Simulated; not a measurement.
# AgNMn3, PBE: a self-consistent calculation at fixed positions

Program: an electronic-structure code (development build), plane waves with its own PAW datasets. The cell matches entry 1509463 of the Crystallography Open Database, at 1.040 times its volume per atom.

## Input

Lengths are in Å, energies in eV and positions fractional. Keys for the starting density, mixing and convergence are left out.

```yaml
crystal:
  lattice:
    - [4.071823, 0.0, 0.0]
    - [0.0, 4.071823, 0.0]
    - [0.0, 0.0, 4.071823]
  atoms:
    - { symbol: Ag, position: [0.0, 0.0, 0.0] }
    - { symbol: "N", position: [0.5, 0.5, 0.5] }
    - { symbol: Mn, position: [0.0, 0.5, 0.5], spin: 4.5, spin_axis: [1.0, 0.0, 0.0] }
    - { symbol: Mn, position: [0.5, 0.0, 0.5], spin: 4.5, spin_axis: [-0.5, 0.86602, 0.0] }
    - { symbol: Mn, position: [0.5, 0.5, 0.0], spin: 4.5, spin_axis: [-0.49999, -0.86603, 0.0] }
kpoints:
  mp_grid: { grid: [5, 5, 5], shift: [0.5, 0.5, 0.5] }
magnetization:
  noncollinear: true
  spin_orbit: false
scf:
  occupations: { method: fermi_dirac, width: 0.0806 }
hamiltonian:
  pseudopotentials: { kind: paw }
  xc: pbe
basis:
  ecutwfc: 420
```

## Result

- Free energy: -19671.4851 eV per cell, -3934.2970 eV per atom (its zero depends on the PAW datasets)
- Energy extrapolated to zero smearing: -19671.4367 eV per cell
- Valence electrons: 69
- k-points at the start of the run: 27
- Spin: spinor wavefunctions
- Total spin moment of the cell: about (0.0, 0.0, 0.0) μB

Electrons near each atom are the smooth valence density's integral over a sphere (radii in Å: Ag 1.40, N 1.02, Mn 1.40). The spheres may overlap, only waves up to 11 Å⁻¹ are summed, and the values aren't ionic charges. The spin moments are the program's own, under a smooth weight round each atom that overlaps its neighbours', so an atom can show some of a neighbour's spin and they needn't add up to the total.

| Atom | Electrons | Spin moment (x, y, z), μB |
|---|---|---|
| Ag 1 | 18.15 | 0.00, 0.00, 0.00 |
| N 2 | 5.02 | 0.00, 0.00, 0.00 |
| Mn 3 | 14.49 | 3.07, 0.00, 0.00 |
| Mn 4 | 14.49 | -1.53, 2.66, 0.00 |
| Mn 5 | 14.49 | -1.53, -2.66, 0.00 |

Long-wave Fourier components of the smooth valence density, as its integral over the cell times exp(-iG·r), in electrons:

| h k l | d, Å | Re | Im |
|---|---|---|---|
| 0 0 1 | 4.072 | -1.00 | 0.00 |
| 0 1 0 | 4.072 | -1.00 | 0.00 |
| 1 0 0 | 4.072 | -1.00 | 0.00 |
| 0 1 1 | 2.879 | 5.37 | 0.00 |
| 0 1 -1 | 2.879 | 5.37 | 0.00 |
| 1 0 1 | 2.879 | 5.37 | 0.00 |
| 1 0 -1 | 2.879 | 5.37 | 0.00 |
| 1 1 0 | 2.879 | 5.37 | 0.00 |
| 1 -1 0 | 2.879 | 5.37 | 0.00 |
| 1 1 1 | 2.351 | 33.5 | 0.00 |
| 1 1 -1 | 2.351 | 33.5 | 0.00 |
| 1 -1 1 | 2.351 | 33.5 | 0.00 |
| 1 -1 -1 | 2.351 | 33.5 | 0.00 |
| 0 0 2 | 2.036 | 33.6 | 0.00 |

A later search on this cell and these settings reached a state 1.4 meV per atom lower, so the state above isn't the ground state.
